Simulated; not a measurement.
# K2Nb2S8Ag4, PBE: a self-consistent calculation at fixed positions

Program: an electronic-structure code (development build), plane waves with its own PAW datasets. The cell is a slab in vacuum. It was generated, and needn't be a real material.

## Input

Lengths are in Å, energies in eV and positions fractional. Keys for the starting density, mixing and convergence are left out.

```yaml
crystal:
  lattice:
    - [7.263882, 0.0, 0.0]
    - [-0.108376, -9.289992, 0.0]
    - [0.0, 0.0, 17.881247]
  atoms:
    - { symbol: K, position: [0.754582, 0.507058, 0.257319] }
    - { symbol: K, position: [0.258674, 0.675132, 0.080435] }
    - { symbol: Nb, position: [0.743839, 0.844195, 0.129588] }
    - { symbol: Nb, position: [0.245521, 0.257307, 0.068537] }
    - { symbol: S, position: [0.760445, 0.010875, 0.031279] }
    - { symbol: S, position: [0.253622, 0.029023, 0.021774] }
    - { symbol: Ag, position: [0.734235, 0.939778, 0.252381] }
    - { symbol: Ag, position: [0.234758, 0.336435, 0.20127] }
    - { symbol: S, position: [0.003109, 0.897149, 0.200544] }
    - { symbol: S, position: [0.986414, 0.301953, 0.134329] }
    - { symbol: S, position: [0.479517, 0.889314, 0.187658] }
    - { symbol: S, position: [0.503554, 0.295793, 0.135466] }
    - { symbol: Ag, position: [0.999343, 0.053979, 0.08833] }
    - { symbol: Ag, position: [0.499282, 0.056327, 0.104097] }
    - { symbol: S, position: [0.752967, 0.636861, 0.090022] }
    - { symbol: S, position: [0.2409, 0.559188, 0.249888] }
kpoints:
  mp_grid: { grid: [3, 2, 1], shift: [0.0, 0.5, 0.0] }
magnetization:
  spin_polarized: false
scf:
  occupations: { method: fermi_dirac }
  lower_state_search: "off"
hamiltonian:
  pseudopotentials: { kind: paw }
  xc: pbe
basis:
  ecutwfc: 420
```

## Result

- Free energy: -49758.1350 eV per cell, -3109.8834 eV per atom (its zero depends on the PAW datasets)
- Energy extrapolated to zero smearing: -49757.9893 eV per cell
- Valence electrons: 168
- k-points at the start of the run: 3
- Spin: not polarised

Electrons near each atom are the smooth valence density's integral over a sphere (radii in Å: K 1.40, Nb 1.40, S 1.32, Ag 1.40). The spheres may overlap, only waves up to 11 Å⁻¹ are summed, and the values aren't ionic charges.

| Atom | Electrons |
|---|---|
| K 1 | 7.79 |
| K 2 | 7.81 |
| Nb 3 | 12.30 |
| Nb 4 | 11.87 |
| S 5 | 5.83 |
| S 6 | 5.66 |
| Ag 7 | 18.51 |
| Ag 8 | 18.62 |
| S 9 | 5.58 |
| S 10 | 5.63 |
| S 11 | 5.85 |
| S 12 | 5.62 |
| Ag 13 | 18.86 |
| Ag 14 | 18.79 |
| S 15 | 5.60 |
| S 16 | 5.25 |

Long-wave Fourier components of the smooth valence density, as its integral over the cell times exp(-iG·r), in electrons:

| h k l | d, Å | Re | Im |
|---|---|---|---|
| 0 0 1 | 17.881 | 92.1 | -116 |
| 0 1 0 | 9.290 | 43.1 | -14.0 |
| 0 0 2 | 8.941 | -19.5 | -97.1 |
| 0 1 1 | 8.244 | 28.1 | -36.4 |
| 0 1 -1 | 8.244 | 40.3 | 6.99 |
| 1 0 0 | 7.263 | 0.33 | -0.40 |
| 1 0 1 | 6.729 | 6.39 | -8.98 |
| 1 0 -1 | 6.729 | -4.33 | -11.2 |
| 0 1 2 | 6.442 | -0.31 | -38.2 |
| 0 1 -2 | 6.442 | 30.5 | 22.4 |
| 0 0 3 | 5.960 | -33.5 | -27.7 |
| 1 -1 0 | 5.755 | 32.5 | 29.9 |
| 1 1 0 | 5.690 | -37.6 | 24.6 |
| 1 0 2 | 5.638 | -6.46 | -12.6 |

This state isn't known to be the ground state.
